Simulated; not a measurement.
# FeF3Na, PBE +U: a self-consistent calculation at fixed positions

Program: an electronic-structure code (development build), plane waves with its own PAW datasets. The cell is a known structure type with other elements put in, at an estimated volume. It was generated, and needn't be a real material.

## Input

Lengths are in Å, energies in eV and positions fractional. Keys for the starting density, mixing and convergence are left out.

```yaml
crystal:
  lattice:
    - [4.24433055, 0.0, 0.0]
    - [0.0, 4.24433055, 0.0]
    - [0.0, 0.0, 4.24433055]
  atoms:
    - { symbol: Fe, position: [0.0, 0.0, 0.0], spin: 4.0 }
    - { symbol: F, position: [0.5, 0.0, 0.0] }
    - { symbol: F, position: [0.0, 0.5, 0.0] }
    - { symbol: F, position: [0.0, 0.0, 0.5] }
    - { symbol: Na, position: [0.5, 0.5, 0.5] }
kpoints:
  mp_grid: { grid: [4, 4, 4], shift: [0.5, 0.5, 0.5] }
magnetization:
  spin_polarized: true
scf:
  occupations: { method: fermi_dirac }
hamiltonian:
  pseudopotentials: { kind: paw }
  xc: pbe
  hubbard:
    projectors: all-electron-ortho-atomic
    sites: [{ species: Fe, l: d, u_eff: 6.98 }]
basis:
  ecutwfc: 420
```

## Result

- Free energy: -8393.5459 eV per cell, -1678.7092 eV per atom (its zero depends on the PAW datasets)
- Energy extrapolated to zero smearing: -8393.5459 eV per cell
- Valence electrons: 46
- k-points at the start of the run: 32 (the crystal's symmetry wasn't imposed)
- Spin: collinear
- Total spin moment of the cell: about 4.0 μB

Electrons near each atom are the smooth valence density's integral over a sphere (radii in Å: Fe 1.40, F 0.96, Na 1.40). The spheres may overlap, only waves up to 11 Å⁻¹ are summed, and the values aren't ionic charges. The spin moments are the program's own, from other spheres that don't overlap.

| Atom | Electrons | Spin moment, μB |
|---|---|---|
| Fe 1 | 15.09 | 3.54 |
| F 2 | 6.70 | 0.03 |
| F 3 | 6.70 | 0.04 |
| F 4 | 6.70 | 0.04 |
| Na 5 | 8.05 | 0.00 |

Eigenvalues of the Hubbard occupation matrices (spin up; spin down):

- Fe 1 3d: 1.00 1.00 1.00 1.00 1.00; 0.02 0.02 0.06 0.06 1.00

Long-wave Fourier components of the smooth valence density, as the integral over the cell of the density times exp(-iG·r), in electrons:

| h k l | d, Å | Re | Im |
|---|---|---|---|
| 0 0 1 | 4.244 | 11.9 | 0.00 |
| 0 1 0 | 4.244 | 11.9 | 0.00 |
| 1 0 0 | 4.244 | 11.9 | 0.00 |
| 0 1 1 | 3.001 | 12.5 | 0.00 |
| 0 1 -1 | 3.001 | 12.3 | 0.00 |
| 1 0 1 | 3.001 | 12.3 | 0.00 |
| 1 0 -1 | 3.001 | 12.3 | 0.00 |
| 1 1 0 | 3.001 | 12.3 | 0.00 |
| 1 -1 0 | 3.001 | 12.3 | 0.00 |
| 1 1 1 | 2.450 | -10.5 | 0.00 |
| 1 1 -1 | 2.450 | -10.6 | 0.00 |
| 1 -1 1 | 2.450 | -10.6 | 0.00 |
| 1 -1 -1 | 2.450 | -10.5 | 0.00 |
| 0 0 2 | 2.122 | 27.3 | 0.00 |

This state isn't known to be the ground state.
